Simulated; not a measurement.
# Cs2H6B6, r2SCAN: a self-consistent calculation at fixed positions

Program: an electronic-structure code (development build), plane waves with its own PAW datasets. The cell is disordered. It was generated, and needn't be a real material.

## Input

Lengths are in Å, energies in eV and positions fractional. Keys for the starting density, mixing and convergence are left out.

```yaml
crystal:
  lattice:
    - [6.409615, 0.150787, -0.645176]
    - [-0.994242, 6.800091, 1.175502]
    - [0.311767, -0.299935, 5.35376]
  atoms:
    - { symbol: Cs, position: [0.868135, 0.782006, 0.224034] }
    - { symbol: Cs, position: [0.477629, 0.267459, 0.011192] }
    - { symbol: H, position: [0.294318, 0.864236, 0.055368] }
    - { symbol: H, position: [0.966056, 0.367012, 0.338593] }
    - { symbol: H, position: [0.143296, 0.124023, 0.350967] }
    - { symbol: H, position: [0.242319, 0.658443, 0.038296] }
    - { symbol: H, position: [0.166568, 0.501359, 0.223852] }
    - { symbol: H, position: [0.131263, 0.326868, 0.522793] }
    - { symbol: B, position: [0.36674, 0.504749, 0.473076] }
    - { symbol: B, position: [0.088626, 0.060739, 0.678461] }
    - { symbol: B, position: [0.664578, 0.009939, 0.628277] }
    - { symbol: B, position: [0.33954, 0.940191, 0.480456] }
    - { symbol: B, position: [0.179546, 0.68233, 0.704928] }
    - { symbol: B, position: [0.518321, 0.720958, 0.767635] }
kpoints:
  mp_grid: { grid: [3, 3, 4], shift: [0.0, 0.0, 0.0] }
magnetization:
  spin_polarized: false
scf:
  occupations: { method: tetrahedron }
  lower_state_search: "off"
hamiltonian:
  pseudopotentials: { kind: paw }
  xc: r2scan
basis:
  ecutwfc: 500
```

## Result

- Free energy: -12384.0603 eV per cell, -884.5757 eV per atom (its zero depends on the PAW datasets)
- Valence electrons: 42
- k-points at the start of the run: 19
- Spin: not polarised

Electrons near each atom are the smooth valence density's integral over a sphere (radii in Å: Cs 1.40, H 0.66, B 1.15). The spheres may overlap, only waves up to 11 Å⁻¹ are summed, and the values aren't ionic charges.

| Atom | Electrons |
|---|---|
| Cs 1 | 6.71 |
| Cs 2 | 6.70 |
| H 3 | 0.50 |
| H 4 | 0.51 |
| H 5 | 0.53 |
| H 6 | 0.51 |
| H 7 | 0.53 |
| H 8 | 0.52 |
| B 9 | 2.11 |
| B 10 | 2.06 |
| B 11 | 2.10 |
| B 12 | 2.17 |
| B 13 | 2.18 |
| B 14 | 2.18 |

Long-wave Fourier components of the smooth valence density, as its integral over the cell times exp(-iG·r), in electrons:

| h k l | d, Å | Re | Im |
|---|---|---|---|
| 0 1 0 | 6.873 | 2.63 | 3.96 |
| 1 0 0 | 6.381 | -3.29 | -4.74 |
| 0 0 1 | 5.339 | -0.46 | -1.56 |
| 1 -1 0 | 5.019 | 3.90 | -2.82 |
| 0 1 1 | 4.438 | -0.64 | -0.64 |
| 1 1 0 | 4.396 | -1.18 | 7.31 |
| 1 0 -1 | 4.156 | -6.49 | 5.99 |
| 1 0 1 | 4.037 | -0.98 | -2.24 |
| 0 1 -1 | 4.025 | -2.91 | -3.58 |
| 1 -1 -1 | 3.847 | 4.92 | -2.95 |
| 1 -1 1 | 3.492 | -2.92 | -8.45 |
| 1 1 1 | 3.469 | 3.57 | 8.44 |
| 0 2 0 | 3.436 | -4.56 | 1.08 |
| 1 1 -1 | 3.323 | -2.67 | 0.90 |

This state isn't known to be the ground state.
